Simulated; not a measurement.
# Lu2Co4, a composed functional: a self-consistent calculation at fixed positions

Program: an electronic-structure code (development build), plane waves with its own PAW datasets. The cell is strained, with displaced atoms. It was generated, and needn't be a real material.

## Input

Lengths are in Å, energies in eV and positions fractional. Keys for the starting density, mixing and convergence are left out.

```yaml
crystal:
  lattice:
    - [0.01707, 3.549923, 3.381078]
    - [3.637377, -0.01886, 3.417007]
    - [3.534458, 3.482933, 0.08406]
  atoms:
    - { symbol: Lu, position: [0.024431, 0.991625, 0.970854] }
    - { symbol: Lu, position: [0.243707, 0.251861, 0.251323] }
    - { symbol: Co, position: [0.6439, 0.599197, 0.63941] }
    - { symbol: Co, position: [0.137078, 0.663766, 0.594235] }
    - { symbol: Co, position: [0.59407, 0.621774, 0.125657] }
    - { symbol: Co, position: [0.609946, 0.179794, 0.606674] }
kpoints:
  mp_grid: { grid: [3, 3, 3], shift: [0, 0, 0] }
magnetization:
  spin_polarized: false
scf:
  occupations: { method: fermi_dirac, width: 0.0479 }
hamiltonian:
  pseudopotentials: { kind: paw }
  xc:
    exchange: pbe
    correlation: pbe
    exx: [{ coeff: 0.182, omega: 1.05 }, { coeff: 0.045 }]
basis:
  ecutwfc: 420
```

## Result

The hybrid ran on the mesh above. Its free energy and density were then corrected to a 5×5×5 mesh, by adding the change that a PBE run showed between the two meshes.

- Free energy: -49962.2298 eV per cell, -8327.0383 eV per atom (its zero depends on the PAW datasets)
- Valence electrons: 118
- k-points at the start of the run: 14
- Spin: not polarised

Electrons near each atom are the smooth valence density's integral over a sphere (radii in Å: Lu 1.40, Co 1.39). The spheres may overlap, only waves up to 11 Å⁻¹ are summed, and the values aren't ionic charges.

| Atom | Electrons |
|---|---|
| Lu 1 | 23.13 |
| Lu 2 | 23.17 |
| Co 3 | 17.03 |
| Co 4 | 17.06 |
| Co 5 | 17.08 |
| Co 6 | 17.07 |

Long-wave Fourier components of the smooth valence density, as the integral over the cell of the density times exp(-iG·r), in electrons:

| h k l | d, Å | Re | Im |
|---|---|---|---|
| 0 1 0 | 4.080 | -3.57 | -1.27 |
| 1 1 1 | 4.056 | -0.46 | 1.73 |
| 1 0 0 | 4.024 | -2.00 | -5.46 |
| 0 0 1 | 3.924 | -2.81 | 1.48 |
| 0 1 1 | 3.575 | 2.66 | 4.48 |
| 1 0 1 | 3.525 | -4.21 | 0.22 |
| 1 1 0 | 3.355 | 10.9 | -3.13 |
| 1 -1 0 | 2.541 | 31.1 | -10.4 |
| 1 2 1 | 2.490 | 30.4 | 4.59 |
| 1 1 2 | 2.480 | 30.0 | 3.90 |
| 2 1 1 | 2.448 | 29.4 | 7.89 |
| 0 1 -1 | 2.413 | 29.2 | 0.75 |
| 1 0 -1 | 2.405 | 29.3 | -3.96 |
| 0 2 1 | 2.173 | 30.9 | 25.6 |

This state isn't known to be the ground state. Spin polarisation was switched off, and a magnetic state may lie much lower.
